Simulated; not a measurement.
# Sb4Nd2V4, PBE +U: a self-consistent calculation at fixed positions

Program: an electronic-structure code (development build), plane waves with its own PAW datasets. The cell is a known structure type with other elements put in, at an estimated volume. It was generated, and needn't be a real material.

## Input

Lengths are in Å, energies in eV and positions fractional. Keys for the starting density, mixing and convergence are left out.

```yaml
crystal:
  lattice:
    - [4.39942267, 4.39942267, 0.0]
    - [6.59913401, 2.19971134, -5.07290767]
    - [2.19971134, 6.59913401, -5.07290767]
  atoms:
    - { symbol: Sb, position: [0.25, 0.125, 0.125] }
    - { symbol: Sb, position: [0.75, 0.625, 0.625] }
    - { symbol: Sb, position: [0.25, 0.375, 0.375] }
    - { symbol: Sb, position: [0.75, 0.875, 0.875] }
    - { symbol: Nd, position: [0.0, 0.0, 0.0], spin: 3.0 }
    - { symbol: Nd, position: [0.5, 0.5, 0.5], spin: 3.0 }
    - { symbol: V, position: [0.25, 0.0, 0.5], spin: 2.0 }
    - { symbol: V, position: [0.75, 0.5, 0.0], spin: 2.0 }
    - { symbol: V, position: [0.25, 0.5, 0.0], spin: 2.0 }
    - { symbol: V, position: [0.75, 0.0, 0.5], spin: 2.0 }
kpoints:
  mp_grid: { grid: [5, 4, 4], shift: [0.5, 0.0, 0.0] }
magnetization:
  spin_polarized: true
scf:
  occupations: { method: gaussian, width: 0.2846 }
hamiltonian:
  pseudopotentials: { kind: paw }
  xc: pbe
  hubbard:
    projectors: all-electron-ortho-atomic
    sites: [{ species: Nd, l: f, u_eff: 5.19 }]
basis:
  ecutwfc: 420
```

## Result

- Free energy: -52248.1874 eV per cell, -5224.8187 eV per atom (its zero depends on the PAW datasets)
- Energy extrapolated to zero smearing: -52248.0586 eV per cell
- Valence electrons: 140
- k-points at the start of the run: 42 (the crystal's symmetry wasn't imposed)
- Spin: collinear
- Total spin moment of the cell: about 0.0 μB

Electrons near each atom are the smooth valence density's integral over a sphere (radii in Å: Sb 1.40, Nd 1.40, V 1.40). The spheres may overlap, only waves up to 11 Å⁻¹ are summed, and the values aren't ionic charges. The spin moments are the program's own, from other spheres that don't overlap.

| Atom | Electrons | Spin moment, μB |
|---|---|---|
| Sb 1 | 13.67 | 0.00 |
| Sb 2 | 13.67 | 0.00 |
| Sb 3 | 13.67 | 0.00 |
| Sb 4 | 13.67 | 0.00 |
| Nd 5 | 11.51 | -3.08 |
| Nd 6 | 11.51 | 3.08 |
| V 7 | 12.46 | 1.41 |
| V 8 | 12.46 | 1.41 |
| V 9 | 12.46 | -1.41 |
| V 10 | 12.46 | -1.41 |

Long-wave Fourier components of the smooth valence density, as its integral over the cell times exp(-iG·r), in electrons:

| h k l | d, Å | Re | Im |
|---|---|---|---|
| 0 1 1 | 5.073 | -23.4 | 0.00 |
| 1 1 2 | 4.036 | -13.2 | 0.00 |
| 1 2 1 | 4.036 | -13.2 | 0.00 |
| 1 0 1 | 4.036 | -13.2 | 0.00 |
| 1 1 0 | 4.036 | -13.2 | 0.00 |
| 0 1 -1 | 3.111 | 15.7 | 0.00 |
| 2 2 2 | 3.111 | 15.7 | 0.00 |
| 1 2 3 | 2.681 | 33.8 | 0.00 |
| 1 3 2 | 2.681 | 33.8 | 0.00 |
| 1 0 -1 | 2.681 | 33.8 | 0.00 |
| 1 -1 0 | 2.681 | 33.8 | 0.00 |
| 2 3 3 | 2.652 | 41.2 | 0.00 |
| 0 0 2 | 2.652 | 41.2 | 0.00 |
| 0 2 0 | 2.652 | 41.2 | 0.00 |

This state isn't known to be the ground state. An open f shell has many self-consistent states, and a run often ends in a higher one.
